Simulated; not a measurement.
# Rh4S8, PBE: a self-consistent calculation at fixed positions

Program: an electronic-structure code (development build), plane waves with its own PAW datasets. The cell is strained, with displaced atoms. It was generated, and needn't be a real material.

## Input

Lengths are in Å, energies in eV and positions fractional. Keys for the starting density, mixing and convergence are left out.

```yaml
crystal:
  lattice:
    - [5.486874, 0.00973, -0.049117]
    - [0.00973, 5.521749, 0.066074]
    - [-0.049117, 0.066074, 5.578996]
  atoms:
    - { symbol: Rh, position: [0.996873, 0.010263, 0.981877] }
    - { symbol: Rh, position: [0.492101, 0.020737, 0.500664] }
    - { symbol: Rh, position: [0.514432, 0.519566, 0.993734] }
    - { symbol: Rh, position: [0.997794, 0.513259, 0.525842] }
    - { symbol: S, position: [0.373985, 0.393448, 0.370903] }
    - { symbol: S, position: [0.109056, 0.631233, 0.886779] }
    - { symbol: S, position: [0.887241, 0.089707, 0.609847] }
    - { symbol: S, position: [0.63239, 0.867771, 0.121384] }
    - { symbol: S, position: [0.604323, 0.615708, 0.618253] }
    - { symbol: S, position: [0.907343, 0.340558, 0.110538] }
    - { symbol: S, position: [0.110164, 0.886357, 0.398242] }
    - { symbol: S, position: [0.403305, 0.114556, 0.891837] }
kpoints:
  mp_grid: { grid: [4, 3, 3], shift: [0.5, 0.5, 0.5] }
magnetization:
  spin_polarized: false
scf:
  occupations: { method: fermi_dirac }
  lower_state_search: "off"
hamiltonian:
  pseudopotentials: { kind: paw }
  xc: pbe
basis:
  ecutwfc: 420
```

## Result

- Free energy: -32830.1010 eV per cell, -2735.8418 eV per atom (its zero depends on the PAW datasets)
- Energy extrapolated to zero smearing: -32829.9810 eV per cell
- Valence electrons: 116
- k-points at the start of the run: 18
- Spin: not polarised

Electrons near each atom are the smooth valence density's integral over a sphere (radii in Å: Rh 1.40, S 1.32). The spheres may overlap, only waves up to 11 Å⁻¹ are summed, and the values aren't ionic charges.

| Atom | Electrons |
|---|---|
| Rh 1 | 17.18 |
| Rh 2 | 16.81 |
| Rh 3 | 16.87 |
| Rh 4 | 16.77 |
| S 5 | 5.66 |
| S 6 | 5.72 |
| S 7 | 5.87 |
| S 8 | 5.76 |
| S 9 | 5.70 |
| S 10 | 5.80 |
| S 11 | 5.78 |
| S 12 | 5.60 |

Long-wave Fourier components of the smooth valence density, as its integral over the cell times exp(-iG·r), in electrons:

| h k l | d, Å | Re | Im |
|---|---|---|---|
| 0 0 1 | 5.577 | 0.22 | 4.40 |
| 0 1 0 | 5.521 | 1.24 | 0.78 |
| 1 0 0 | 5.486 | 0.76 | 1.08 |
| 0 1 1 | 3.971 | -1.32 | -0.38 |
| 1 0 -1 | 3.946 | 0.43 | -0.49 |
| 1 1 0 | 3.899 | 0.59 | -0.34 |
| 1 -1 0 | 3.884 | 1.59 | -0.39 |
| 0 1 -1 | 3.877 | 0.91 | 1.30 |
| 1 0 1 | 3.877 | -0.35 | 4.82 |
| 1 -1 -1 | 3.232 | 33.8 | 5.54 |
| 1 1 1 | 3.202 | 35.0 | -4.52 |
| 1 1 -1 | 3.189 | 35.2 | -4.76 |
| 1 -1 1 | 3.144 | 36.1 | 3.84 |
| 0 0 2 | 2.789 | 41.7 | -0.34 |

This state isn't known to be the ground state.
